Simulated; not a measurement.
# KScSe2, r2SCAN: a self-consistent calculation at fixed positions

Program: an electronic-structure code (development build), plane waves with its own PAW datasets. The cell is a known structure type with other elements put in, then strained and with its atoms displaced. It was generated, and needn't be a real material.

## Input

Lengths are in Å, energies in eV and positions fractional. Keys for the starting density, mixing and convergence are left out.

```yaml
crystal:
  lattice:
    - [4.056353, 0.010954, 0.03022]
    - [-2.01869, 3.513928, -0.022096]
    - [0.05109, -2.361591, 7.626148]
  atoms:
    - { symbol: K, position: [0.025199, 0.990313, 0.960949] }
    - { symbol: Sc, position: [0.512207, 0.958063, 0.485588] }
    - { symbol: Se, position: [0.238606, 0.425796, 0.697543] }
    - { symbol: Se, position: [0.675541, 0.474707, 0.294339] }
kpoints:
  mp_grid: { grid: [5, 5, 3], shift: [0.5, 0.0, 0.5] }
magnetization:
  spin_polarized: false
scf:
  occupations: { method: gaussian, width: 0.1005 }
  lower_state_search: "off"
hamiltonian:
  pseudopotentials: { kind: paw }
  xc: r2scan
basis:
  ecutwfc: 500
```

## Result

- Free energy: -14646.4390 eV per cell, -3661.6098 eV per atom (its zero depends on the PAW datasets)
- Energy extrapolated to zero smearing: -14646.4390 eV per cell
- Valence electrons: 52
- k-points at the start of the run: 38
- Spin: not polarised

Electrons near each atom are the smooth valence density's integral over a sphere (radii in Å: K 1.40, Sc 1.40, Se 1.40). The spheres may overlap, only waves up to 11 Å⁻¹ are summed, and the values aren't ionic charges.

| Atom | Electrons |
|---|---|
| K 1 | 7.87 |
| Sc 2 | 9.35 |
| Se 3 | 15.13 |
| Se 4 | 15.14 |

Long-wave Fourier components of the smooth valence density, as its integral over the cell times exp(-iG·r), in electrons:

| h k l | d, Å | Re | Im |
|---|---|---|---|
| 0 0 1 | 7.621 | -11.0 | 0.84 |
| 0 0 2 | 3.810 | -8.04 | 3.12 |
| 1 0 0 | 3.487 | -5.87 | -1.63 |
| 0 1 -1 | 3.481 | 2.21 | -1.22 |
| 1 -1 0 | 3.458 | 7.29 | 0.74 |
| 1 -1 1 | 3.366 | -11.4 | -1.15 |
| 0 1 0 | 3.360 | -10.0 | -5.04 |
| 1 0 -1 | 3.356 | -8.16 | -8.33 |
| 1 0 1 | 3.014 | 32.2 | 6.88 |
| 0 1 -2 | 3.002 | 29.8 | 3.53 |
| 1 -1 -1 | 2.969 | 27.2 | -5.95 |
| 1 -1 2 | 2.803 | 4.05 | 2.27 |
| 0 1 1 | 2.784 | 7.68 | 2.43 |
| 1 0 -2 | 2.776 | 12.7 | 1.95 |

This state isn't known to be the ground state.
